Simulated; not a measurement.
# Au4Ba2P8, a composed functional: a self-consistent calculation at fixed positions

Program: an electronic-structure code (development build), plane waves with its own PAW datasets. The cell is strained, with displaced atoms. It was generated, and needn't be a real material.

## Input

Lengths are in Å, energies in eV and positions fractional. Keys for the starting density, mixing and convergence are left out.

```yaml
crystal:
  lattice:
    - [-3.324553, 4.290571, 0.026762]
    - [3.242632, 0.005718, 11.030835]
    - [3.33913, 4.301285, -0.026469]
  atoms:
    - { symbol: Au, position: [0.302765, 0.58977, 0.931032] }
    - { symbol: Au, position: [0.967786, 0.941895, 0.273738] }
    - { symbol: Au, position: [0.731888, 0.420814, 0.991081] }
    - { symbol: Au, position: [0.042461, 0.071546, 0.667239] }
    - { symbol: Ba, position: [0.108068, 0.229712, 0.162892] }
    - { symbol: Ba, position: [0.821914, 0.738564, 0.807453] }
    - { symbol: P, position: [0.077214, 0.598118, 0.372036] }
    - { symbol: P, position: [0.456828, 0.590234, 0.504544] }
    - { symbol: P, position: [0.477501, 0.875467, 0.514941] }
    - { symbol: P, position: [0.431874, 0.904346, 0.102182] }
    - { symbol: P, position: [0.878298, 0.400795, 0.649682] }
    - { symbol: P, position: [0.478867, 0.38945, 0.542809] }
    - { symbol: P, position: [0.497444, 0.091309, 0.547419] }
    - { symbol: P, position: [0.57136, 0.096027, 0.873723] }
kpoints:
  mp_grid: { grid: [4, 2, 4], shift: [0.0, 0.5, 0.0] }
magnetization:
  spin_polarized: false
scf:
  occupations: { method: fermi_dirac }
  lower_state_search: "off"
hamiltonian:
  pseudopotentials: { kind: paw }
  xc: { exchange: { slater: 0.61, rpbe: 0.39 }, correlation: pbesol }
basis:
  ecutwfc: 420
```

## Result

- Free energy: -69261.4044 eV per cell, -4947.2432 eV per atom (its zero depends on the PAW datasets)
- Energy extrapolated to zero smearing: -69261.3744 eV per cell
- Valence electrons: 136
- k-points at the start of the run: 16
- Spin: not polarised

Electrons near each atom are the smooth valence density's integral over a sphere (radii in Å: Au 1.40, Ba 1.40, P 1.39). The spheres may overlap, only waves up to 11 Å⁻¹ are summed, and the values aren't ionic charges.

| Atom | Electrons |
|---|---|
| Au 1 | 18.03 |
| Au 2 | 17.81 |
| Au 3 | 18.24 |
| Au 4 | 17.93 |
| Ba 5 | 7.36 |
| Ba 6 | 7.39 |
| P 7 | 4.47 |
| P 8 | 4.70 |
| P 9 | 4.39 |
| P 10 | 4.49 |
| P 11 | 5.70 |
| P 12 | 4.37 |
| P 13 | 4.94 |
| P 14 | 4.96 |

Long-wave Fourier components of the smooth valence density, as its integral over the cell times exp(-iG·r), in electrons:

| h k l | d, Å | Re | Im |
|---|---|---|---|
| 0 1 0 | 11.056 | 2.34 | -0.07 |
| 0 2 0 | 5.528 | 33.3 | -5.12 |
| 0 0 1 | 5.144 | 12.7 | 9.35 |
| 1 0 0 | 5.129 | 17.4 | 0.42 |
| 0 1 1 | 5.115 | -23.5 | -8.18 |
| 1 -1 0 | 5.100 | 17.9 | 2.30 |
| 0 1 -1 | 4.315 | -29.4 | 10.1 |
| 1 1 0 | 4.306 | 31.2 | -7.02 |
| 1 0 1 | 4.296 | -8.35 | -3.34 |
| 0 2 1 | 4.263 | 23.6 | 3.91 |
| 1 -2 0 | 4.254 | 37.7 | 0.92 |
| 1 1 1 | 4.004 | 13.8 | -1.92 |
| 1 -1 1 | 4.004 | -17.2 | -4.02 |
| 0 3 0 | 3.686 | 8.83 | -1.88 |

This state isn't known to be the ground state.
